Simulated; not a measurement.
# In2Tl2Se4, a composed functional: a self-consistent calculation at fixed positions

Program: an electronic-structure code (development build), plane waves with its own PAW datasets. The cell is strained, with displaced atoms. It was generated, and needn't be a real material.

## Input

Lengths are in Å, energies in eV and positions fractional. Keys for the starting density, mixing and convergence are left out.

```yaml
crystal:
  lattice:
    - [-4.09775, 4.083085, 3.426635]
    - [4.115201, -4.100069, 3.467245]
    - [4.131685, 4.134004, -3.446665]
  atoms:
    - { symbol: In, position: [0.7151, 0.205011, 0.491125] }
    - { symbol: In, position: [0.284851, 0.768612, 0.518521] }
    - { symbol: Tl, position: [0.243649, 0.244477, 0.995203] }
    - { symbol: Tl, position: [0.761782, 0.765114, 0.003521] }
    - { symbol: Se, position: [0.646452, 0.138219, 0.833814] }
    - { symbol: Se, position: [0.174846, 0.318186, 0.485484] }
    - { symbol: Se, position: [0.328725, 0.816641, 0.142644] }
    - { symbol: Se, position: [0.833229, 0.69561, 0.517032] }
kpoints:
  mp_grid: { grid: [4, 4, 3], shift: [0.5, 0.0, 0.0] }
magnetization:
  spin_polarized: false
scf:
  occupations: { method: gaussian, width: 0.1042 }
  lower_state_search: "off"
hamiltonian:
  pseudopotentials: { kind: paw }
  xc:
    exchange: { pbe: { weight: 1.0, kappa: 0.645, mu: 0.2248 } }
    correlation: lyp
basis:
  ecutwfc: 420
```

## Result

- Free energy: -55928.9550 eV per cell, -6991.1194 eV per atom (its zero depends on the PAW datasets)
- Energy extrapolated to zero smearing: -55928.9550 eV per cell
- Valence electrons: 116
- k-points at the start of the run: 24
- Spin: not polarised

Electrons near each atom are the smooth valence density's integral over a sphere (radii in Å: In 1.40, Tl 1.40, Se 1.40). The spheres may overlap, only waves up to 11 Å⁻¹ are summed, and the values aren't ionic charges.

| Atom | Electrons |
|---|---|
| In 1 | 11.43 |
| In 2 | 11.54 |
| Tl 3 | 11.15 |
| Tl 4 | 11.16 |
| Se 5 | 15.14 |
| Se 6 | 14.92 |
| Se 7 | 15.00 |
| Se 8 | 14.87 |

Long-wave Fourier components of the smooth valence density, as the integral over the cell of the density times exp(-iG·r), in electrons:

| h k l | d, Å | Re | Im |
|---|---|---|---|
| 0 0 1 | 5.845 | -12.7 | 2.14 |
| 1 -1 0 | 5.797 | -10.6 | 4.19 |
| 0 1 0 | 5.302 | 9.66 | 2.91 |
| 0 1 -1 | 5.294 | 0.35 | -1.52 |
| 1 0 -1 | 5.276 | 3.35 | 0.28 |
| 1 0 0 | 5.268 | -5.11 | -1.54 |
| 1 -1 -1 | 4.123 | 3.78 | 0.73 |
| 1 -1 1 | 4.108 | 7.94 | -2.05 |
| 1 1 -1 | 3.447 | 15.6 | 0.98 |
| 0 1 1 | 3.262 | 25.8 | 4.34 |
| 0 1 -2 | 3.256 | -34.6 | 0.54 |
| 1 0 -2 | 3.255 | 28.6 | -1.71 |
| 1 -2 0 | 3.251 | -35.4 | 1.61 |
| 1 0 1 | 3.250 | -29.5 | -3.21 |

This state isn't known to be the ground state.
